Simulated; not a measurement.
# Sr4Tb4Al2, PBE: a self-consistent calculation at fixed positions

Program: an electronic-structure code (development build), plane waves with its own PAW datasets. The cell is a crystal's, with a point defect. It was generated, and needn't be a real material.

## Input

Lengths are in Å, energies in eV and positions fractional. Keys for the starting density, mixing and convergence are left out.

```yaml
crystal:
  lattice:
    - [-5.761306, 0.020034, 3.305354]
    - [5.689027, -0.012074, 3.180803]
    - [-0.06016, 8.527479, 3.253339]
  atoms:
    - { symbol: Sr, position: [0.287198, 0.669128, 0.098204] }
    - { symbol: Sr, position: [0.724385, 0.407615, 0.924202] }
    - { symbol: Sr, position: [0.403571, 0.594472, 0.571251] }
    - { symbol: Tb, position: [0.195868, 0.000424, 0.366772] }
    - { symbol: Tb, position: [0.753191, 0.077342, 0.269823] }
    - { symbol: Sr, position: [0.320264, 0.961898, 0.754117] }
    - { symbol: Tb, position: [0.776918, 0.979091, 0.782953] }
    - { symbol: Tb, position: [0.727804, 0.573008, 0.263419] }
    - { symbol: Al, position: [0.020604, 0.011476, 0.973576] }
    - { symbol: Al, position: [0.71764, 0.197857, 0.50958] }
kpoints:
  mp_grid: { grid: [4, 4, 2], shift: [0.5, 0.0, 0.0] }
magnetization:
  spin_polarized: false
scf:
  occupations: { method: fermi_dirac, width: 0.1074 }
  lower_state_search: "off"
hamiltonian:
  pseudopotentials: { kind: paw }
  xc: pbe
basis:
  ecutwfc: 420
```

## Result

- Free energy: -55001.6419 eV per cell, -5500.1642 eV per atom (its zero depends on the PAW datasets)
- Energy extrapolated to zero smearing: -54999.8110 eV per cell
- Valence electrons: 122
- k-points at the start of the run: 16
- Spin: not polarised

Electrons near each atom are the smooth valence density's integral over a sphere (radii in Å: Sr 1.40, Tb 1.40, Al 1.40). The spheres may overlap, only waves up to 11 Å⁻¹ are summed, and the values aren't ionic charges.

| Atom | Electrons |
|---|---|
| Sr 1 | 8.12 |
| Sr 2 | 8.09 |
| Sr 3 | 8.11 |
| Tb 4 | 16.84 |
| Tb 5 | 17.13 |
| Sr 6 | 8.36 |
| Tb 7 | 17.10 |
| Tb 8 | 17.03 |
| Al 9 | 2.13 |
| Al 10 | 2.29 |

Long-wave Fourier components of the smooth valence density, as its integral over the cell times exp(-iG·r), in electrons:

| h k l | d, Å | Re | Im |
|---|---|---|---|
| 0 0 1 | 8.523 | -4.54 | -18.7 |
| 1 -1 0 | 5.724 | 1.11 | 0.84 |
| 1 0 1 | 5.411 | 8.51 | 7.51 |
| 1 0 0 | 5.395 | -4.74 | 23.1 |
| 0 1 0 | 5.313 | 25.1 | 7.99 |
| 0 1 1 | 5.311 | -9.54 | 8.55 |
| 1 -1 1 | 4.764 | -23.6 | 1.20 |
| 1 -1 -1 | 4.740 | 7.49 | 6.33 |
| 0 0 2 | 4.262 | -36.7 | 21.0 |
| 1 0 2 | 4.033 | -12.7 | -22.3 |
| 1 0 -1 | 4.013 | -3.75 | 14.5 |
| 0 1 -1 | 3.986 | -8.05 | -6.69 |
| 0 1 2 | 3.983 | -15.0 | 21.5 |
| 1 -1 2 | 3.428 | 13.8 | 1.38 |

This state isn't known to be the ground state.
